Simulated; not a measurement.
# GdCuCa3, PBE: a self-consistent calculation at fixed positions

Program: an electronic-structure code (development build), plane waves with its own PAW datasets. The cell is a known structure type with other elements put in, at an estimated volume. It was generated, and needn't be a real material.

## Input

Lengths are in Å, energies in eV and positions fractional. Keys for the starting density, mixing and convergence are left out.

```yaml
crystal:
  lattice:
    - [0.0, 4.47479598, 0.0]
    - [4.47479598, 0.0, 0.0]
    - [2.23739749, 2.23739749, -5.72125294]
  atoms:
    - { symbol: Gd, position: [0.11609, 0.11609, 0.76782] }
    - { symbol: Cu, position: [0.5141, 0.5141, 0.9718] }
    - { symbol: Ca, position: [0.86627, 0.36627, 0.26746] }
    - { symbol: Ca, position: [0.36627, 0.86627, 0.26746] }
    - { symbol: Ca, position: [0.7359, 0.7359, 0.5282] }
kpoints:
  mp_grid: { grid: [4, 4, 3], shift: [0.0, 0.0, 0.0] }
magnetization:
  spin_polarized: true
scf:
  occupations: { method: fermi_dirac, width: 0.0513 }
hamiltonian:
  pseudopotentials: { kind: paw }
  xc: pbe
basis:
  ecutwfc: 420
```

## Result

- Free energy: -21403.5462 eV per cell, -4280.7092 eV per atom (its zero depends on the PAW datasets)
- Energy extrapolated to zero smearing: -21403.5243 eV per cell
- Valence electrons: 67
- k-points at the start of the run: 17
- Spin: collinear
- Total spin moment of the cell: about 8.9 μB

Electrons near each atom are the smooth valence density's integral over a sphere (radii in Å: Gd 1.40, Cu 1.40, Ca 1.40). The spheres may overlap, only waves up to 11 Å⁻¹ are summed, and the values aren't ionic charges. The spin moments are the program's own, from other spheres that don't overlap.

| Atom | Electrons | Spin moment, μB |
|---|---|---|
| Gd 1 | 15.66 | 7.33 |
| Cu 2 | 18.49 | 0.03 |
| Ca 3 | 8.78 | 0.12 |
| Ca 4 | 8.78 | 0.12 |
| Ca 5 | 8.93 | 0.17 |

Long-wave Fourier components of the smooth valence density, as its integral over the cell times exp(-iG·r), in electrons:

| h k l | d, Å | Re | Im |
|---|---|---|---|
| 0 0 1 | 5.721 | 9.05 | 3.15 |
| 0 1 0 | 4.168 | -7.22 | -0.20 |
| 0 1 1 | 4.168 | -7.22 | 0.20 |
| 1 0 0 | 4.168 | -7.22 | -0.20 |
| 1 0 1 | 4.168 | -7.22 | 0.20 |
| 1 1 1 | 3.164 | 19.9 | 0.00 |
| 1 -1 0 | 3.164 | 19.9 | 0.00 |
| 0 1 2 | 2.903 | -18.2 | 9.61 |
| 0 1 -1 | 2.903 | -18.2 | -9.61 |
| 1 0 2 | 2.903 | -18.2 | 9.61 |
| 1 0 -1 | 2.903 | -18.2 | -9.61 |
| 0 0 2 | 2.861 | -1.81 | 7.51 |
| 1 1 0 | 2.769 | 10.9 | -23.2 |
| 1 1 2 | 2.769 | 10.9 | 23.2 |

This state isn't known to be the ground state.
